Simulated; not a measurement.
# SnMg2, a composed functional: a self-consistent calculation at fixed positions

Program: an electronic-structure code (development build), plane waves with its own PAW datasets. The cell matches entry 1523289 of the Crystallography Open Database, at 0.987 times its volume per atom.

## Input

Lengths are in Å, energies in eV and positions fractional. Keys for the starting density, mixing and convergence are left out.

```yaml
crystal:
  lattice:
    - [0.0, 3.354499, 3.354499]
    - [3.354499, 0.0, 3.354499]
    - [3.354499, 3.354499, 0.0]
  atoms:
    - { symbol: Sn, position: [0.0, 0.0, 0.0] }
    - { symbol: Mg, position: [0.25, 0.25, 0.25] }
    - { symbol: Mg, position: [0.75, 0.75, 0.75] }
kpoints:
  mp_grid: { grid: [3, 3, 3], shift: [0, 0, 0] }
magnetization:
  spin_polarized: false
scf:
  occupations: { method: fermi_dirac }
hamiltonian:
  pseudopotentials: { kind: paw }
  xc: { exchange: pbe, correlation: pbe, exx: { coeff: 0.243 } }
basis:
  ecutwfc: 420
```

## Result

The hybrid ran on the mesh above. Its free energy and density were then corrected to a 5×5×5 mesh, by adding the change that a PBE run showed between the two meshes.

- Free energy: -9876.6284 eV per cell, -3292.2095 eV per atom (its zero depends on the PAW datasets)
- Valence electrons: 34
- k-points at the start of the run: 4
- Spin: not polarised

Electrons near each atom are the smooth valence density's integral over a sphere (radii in Å: Sn 1.40, Mg 1.40). The spheres may overlap, only waves up to 11 Å⁻¹ are summed, and the values aren't ionic charges.

| Atom | Electrons |
|---|---|
| Sn 1 | 12.50 |
| Mg 2 | 8.86 |
| Mg 3 | 8.86 |

Long-wave Fourier components of the smooth valence density, as its integral over the cell times exp(-iG·r), in electrons:

| h k l | d, Å | Re | Im |
|---|---|---|---|
| 0 1 0 | 3.873 | 9.97 | 0.00 |
| 1 0 0 | 3.873 | 9.97 | 0.00 |
| 0 0 1 | 3.873 | 9.97 | 0.00 |
| 1 1 1 | 3.873 | 9.97 | 0.00 |
| 1 1 0 | 3.354 | -5.76 | 0.00 |
| 0 1 1 | 3.354 | -5.76 | 0.00 |
| 1 0 1 | 3.354 | -5.76 | 0.00 |
| 1 -1 0 | 2.372 | 19.0 | 0.00 |
| 1 2 1 | 2.372 | 19.0 | 0.00 |
| 2 1 1 | 2.372 | 19.0 | 0.00 |
| 0 1 -1 | 2.372 | 19.0 | 0.00 |
| 1 0 -1 | 2.372 | 19.0 | 0.00 |
| 1 1 2 | 2.372 | 19.0 | 0.00 |
| 1 2 0 | 2.023 | 5.16 | 0.00 |

This state isn't known to be the ground state.
